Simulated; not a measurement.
# Pd6S6, a composed functional: a self-consistent calculation at fixed positions

Program: an electronic-structure code (development build), plane waves with its own PAW datasets. The cell is a known structure type with other elements put in, at an estimated volume. It was generated, and needn't be a real material.

## Input

Lengths are in Å, energies in eV and positions fractional. Keys for the starting density, mixing and convergence are left out.

```yaml
crystal:
  lattice:
    - [3.85616, 0.0, 0.0]
    - [-1.92808, 3.339536, 0.0]
    - [0.0, 0.0, 16.642365]
  atoms:
    - { symbol: Pd, position: [0.3333, 0.6667, 0.107] }
    - { symbol: Pd, position: [0.6666, 0.3333, 0.607] }
    - { symbol: Pd, position: [0.3333, 0.6667, 0.393] }
    - { symbol: Pd, position: [0.6667, 0.3334, 0.893] }
    - { symbol: Pd, position: [0.3333, 0.6667, 0.75] }
    - { symbol: Pd, position: [0.6666, 0.3333, 0.25] }
    - { symbol: S, position: [0.0, 0.0, 0.0625] }
    - { symbol: S, position: [0.0, 0.0, 0.5625] }
    - { symbol: S, position: [0.0, 0.0, 0.4375] }
    - { symbol: S, position: [0.0, 0.0, 0.9375] }
    - { symbol: S, position: [0.3333, 0.6667, 0.25] }
    - { symbol: S, position: [0.6666, 0.3333, 0.75] }
kpoints:
  mp_grid: { grid: [5, 5, 1], shift: [0.0, 0.0, 0.5] }
magnetization:
  spin_polarized: false
scf:
  occupations: { method: fermi_dirac, width: 0.0109 }
  lower_state_search: "off"
hamiltonian:
  pseudopotentials: { kind: paw }
  xc: { exchange: { rpw86: 0.46, rpbe: 0.54 }, correlation: pbe }
basis:
  ecutwfc: 420
```

## Result

- Free energy: -47449.0108 eV per cell, -3954.0842 eV per atom (its zero depends on the PAW datasets)
- Energy extrapolated to zero smearing: -47449.0047 eV per cell
- Valence electrons: 144
- k-points at the start of the run: 13
- Spin: not polarised

Electrons near each atom are the smooth valence density's integral over a sphere (radii in Å: Pd 1.40, S 1.32). The spheres may overlap, only waves up to 11 Å⁻¹ are summed, and the values aren't ionic charges.

| Atom | Electrons |
|---|---|
| Pd 1 | 17.46 |
| Pd 2 | 17.46 |
| Pd 3 | 17.46 |
| Pd 4 | 17.46 |
| Pd 5 | 17.61 |
| Pd 6 | 17.61 |
| S 7 | 5.63 |
| S 8 | 5.63 |
| S 9 | 5.63 |
| S 10 | 5.63 |
| S 11 | 5.90 |
| S 12 | 5.90 |

Long-wave Fourier components of the smooth valence density, as the integral over the cell of the density times exp(-iG·r), in electrons:

| h k l | d, Å | Re | Im |
|---|---|---|---|
| 0 0 2 | 8.321 | -14.2 | 0.00 |
| 0 0 4 | 4.161 | -14.9 | 0.00 |
| 0 1 0 | 3.340 | -28.8 | 0.00 |
| 1 0 0 | 3.340 | -28.8 | -0.01 |
| 1 -1 0 | 3.340 | -28.8 | -0.01 |
| 0 1 1 | 3.274 | 10.3 | 0.00 |
| 0 1 -1 | 3.274 | -10.3 | 0.01 |
| 1 0 1 | 3.274 | -10.3 | 0.00 |
| 1 0 -1 | 3.274 | 10.3 | 0.00 |
| 1 -1 1 | 3.274 | 10.3 | 0.00 |
| 1 -1 -1 | 3.274 | -10.3 | 0.00 |
| 0 1 2 | 3.099 | 16.9 | -0.01 |
| 0 1 -2 | 3.099 | 16.9 | 0.01 |
| 1 0 2 | 3.099 | 16.9 | 0.01 |

This state isn't known to be the ground state.
